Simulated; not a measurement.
# Bi2Cd2I2Sb4, PBEsol: a self-consistent calculation at fixed positions

Program: an electronic-structure code (development build), plane waves with its own PAW datasets. The cell is a known structure type with other elements put in, at an estimated volume. It was generated, and needn't be a real material.

## Input

Lengths are in Å, energies in eV and positions fractional. Keys for the starting density, mixing and convergence are left out.

```yaml
crystal:
  lattice:
    - [0.0, 4.196339, 0.0]
    - [6.83657, -2.09817, 0.0]
    - [0.156712, 0.0, -10.20235]
  atoms:
    - { symbol: Bi, position: [0.28679, 0.57358, 0.31286] }
    - { symbol: Bi, position: [0.71321, 0.42642, 0.68714] }
    - { symbol: Cd, position: [0.0, 0.0, 0.5] }
    - { symbol: Cd, position: [0.0, 0.0, 0.0] }
    - { symbol: I, position: [0.36088, 0.72176, 0.9234] }
    - { symbol: I, position: [0.63912, 0.27824, 0.0766] }
    - { symbol: Sb, position: [0.92128, 0.84256, 0.25835] }
    - { symbol: Sb, position: [0.07872, 0.15744, 0.74165] }
    - { symbol: Sb, position: [0.35803, 0.71606, 0.55798] }
    - { symbol: Sb, position: [0.64197, 0.28394, 0.44202] }
kpoints:
  mp_grid: { grid: [5, 3, 2], shift: [0.5, 0.0, 0.5] }
magnetization:
  spin_polarized: false
scf:
  occupations: { method: fermi_dirac }
  lower_state_search: "off"
hamiltonian:
  pseudopotentials: { kind: paw }
  xc: pbesol
basis:
  ecutwfc: 420
```

## Result

- Free energy: -81347.9806 eV per cell, -8134.7981 eV per atom (its zero depends on the PAW datasets)
- Energy extrapolated to zero smearing: -81347.8741 eV per cell
- Valence electrons: 164
- k-points at the start of the run: 15
- Spin: not polarised

Electrons near each atom are the smooth valence density's integral over a sphere (radii in Å: Bi 1.40, Cd 1.40, I 1.40, Sb 1.40). The spheres may overlap, only waves up to 11 Å⁻¹ are summed, and the values aren't ionic charges.

| Atom | Electrons |
|---|---|
| Bi 1 | 12.98 |
| Bi 2 | 12.98 |
| Cd 3 | 18.94 |
| Cd 4 | 18.74 |
| I 5 | 15.07 |
| I 6 | 15.07 |
| Sb 7 | 13.17 |
| Sb 8 | 13.17 |
| Sb 9 | 13.15 |
| Sb 10 | 13.15 |

Long-wave Fourier components of the smooth valence density, as its integral over the cell times exp(-iG·r), in electrons:

| h k l | d, Å | Re | Im |
|---|---|---|---|
| 0 0 1 | 10.202 | -10.1 | 0.00 |
| 0 1 0 | 6.836 | 16.9 | 0.00 |
| 0 1 1 | 5.720 | 17.2 | 0.00 |
| 0 1 -1 | 5.639 | -1.01 | 0.00 |
| 0 0 2 | 5.101 | 27.7 | 0.00 |
| 0 1 2 | 4.119 | 12.2 | 0.00 |
| 0 1 -2 | 4.059 | 41.0 | 0.00 |
| 1 0 0 | 4.012 | 16.3 | 0.00 |
| 1 -1 0 | 4.012 | 16.3 | 0.00 |
| 1 0 1 | 3.739 | 6.07 | 0.00 |
| 1 -1 -1 | 3.739 | 6.05 | 0.00 |
| 1 0 -1 | 3.728 | -7.39 | 0.00 |
| 1 -1 1 | 3.728 | -7.40 | 0.00 |
| 0 2 0 | 3.418 | -6.79 | 0.00 |

This state isn't known to be the ground state.
